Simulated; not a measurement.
# Re4Si2Mg2S8, r2SCAN: a self-consistent calculation at fixed positions

Program: an electronic-structure code (development build), plane waves with its own PAW datasets. The cell is a known structure type with other elements put in, then strained and with its atoms displaced. It was generated, and needn't be a real material.

## Input

Lengths are in Å, energies in eV and positions fractional. Keys for the starting density, mixing and convergence are left out.

```yaml
crystal:
  lattice:
    - [7.748197, -0.096025, -0.002089]
    - [-0.081868, 6.531553, 0.018369]
    - [-0.001707, 0.017602, 6.106746]
  atoms:
    - { symbol: Re, position: [0.278526, 0.216338, 0.433312] }
    - { symbol: Re, position: [0.235507, 0.795563, 0.975136] }
    - { symbol: Re, position: [0.73405, 0.224839, 0.48734] }
    - { symbol: Re, position: [0.735245, 0.832552, 0.039569] }
    - { symbol: Si, position: [0.013258, 0.293783, 0.006048] }
    - { symbol: Si, position: [0.495537, 0.673166, 0.486202] }
    - { symbol: Mg, position: [0.00048, 0.639708, 0.508043] }
    - { symbol: Mg, position: [0.511654, 0.33254, 0.013143] }
    - { symbol: S, position: [0.224016, 0.162736, 0.106919] }
    - { symbol: S, position: [0.29602, 0.781056, 0.637848] }
    - { symbol: S, position: [0.763796, 0.168944, 0.16463] }
    - { symbol: S, position: [0.711607, 0.901224, 0.607396] }
    - { symbol: S, position: [0.972155, 0.345934, 0.606116] }
    - { symbol: S, position: [0.499367, 0.679632, 0.153591] }
    - { symbol: S, position: [0.031957, 0.635304, 0.08352] }
    - { symbol: S, position: [0.511014, 0.391363, 0.612587] }
kpoints:
  mp_grid: { grid: [3, 3, 3], shift: [0.0, 0.0, 0.0] }
magnetization:
  spin_polarized: false
scf:
  occupations: { method: fermi_dirac, width: 0.0188 }
  lower_state_search: "off"
hamiltonian:
  pseudopotentials: { kind: paw }
  xc: r2scan
basis:
  ecutwfc: 500
```

## Result

- Free energy: -55892.0228 eV per cell, -3493.2514 eV per atom (its zero depends on the PAW datasets)
- Energy extrapolated to zero smearing: -55892.0167 eV per cell
- Valence electrons: 136
- k-points at the start of the run: 14
- Spin: not polarised

Electrons near each atom are the smooth valence density's integral over a sphere (radii in Å: Re 1.40, Si 1.40, Mg 1.40, S 1.32). The spheres may overlap, only waves up to 11 Å⁻¹ are summed, and the values aren't ionic charges.

| Atom | Electrons |
|---|---|
| Re 1 | 13.78 |
| Re 2 | 14.29 |
| Re 3 | 14.60 |
| Re 4 | 13.68 |
| Si 5 | 3.81 |
| Si 6 | 4.56 |
| Mg 7 | 9.28 |
| Mg 8 | 9.03 |
| S 9 | 6.12 |
| S 10 | 5.96 |
| S 11 | 6.11 |
| S 12 | 5.52 |
| S 13 | 5.85 |
| S 14 | 5.94 |
| S 15 | 6.01 |
| S 16 | 5.99 |

Long-wave Fourier components of the smooth valence density, as its integral over the cell times exp(-iG·r), in electrons:

| h k l | d, Å | Re | Im |
|---|---|---|---|
| 1 0 0 | 7.746 | -5.42 | 0.71 |
| 0 1 0 | 6.530 | 0.43 | -2.75 |
| 0 0 1 | 6.107 | -0.71 | -8.82 |
| 1 -1 0 | 5.055 | -7.32 | -3.87 |
| 1 1 0 | 4.933 | 2.79 | 12.5 |
| 1 0 -1 | 4.797 | -6.80 | -5.67 |
| 1 0 1 | 4.795 | -4.00 | -2.49 |
| 0 1 1 | 4.473 | -0.36 | 21.5 |
| 0 1 -1 | 4.448 | 13.8 | 27.2 |
| 1 -1 -1 | 3.903 | 7.92 | 9.44 |
| 1 -1 1 | 3.885 | 8.85 | -7.40 |
| 2 0 0 | 3.873 | -20.5 | -4.51 |
| 1 1 1 | 3.845 | 6.89 | 7.07 |
| 1 1 -1 | 3.830 | 5.33 | -6.64 |

This state isn't known to be the ground state.
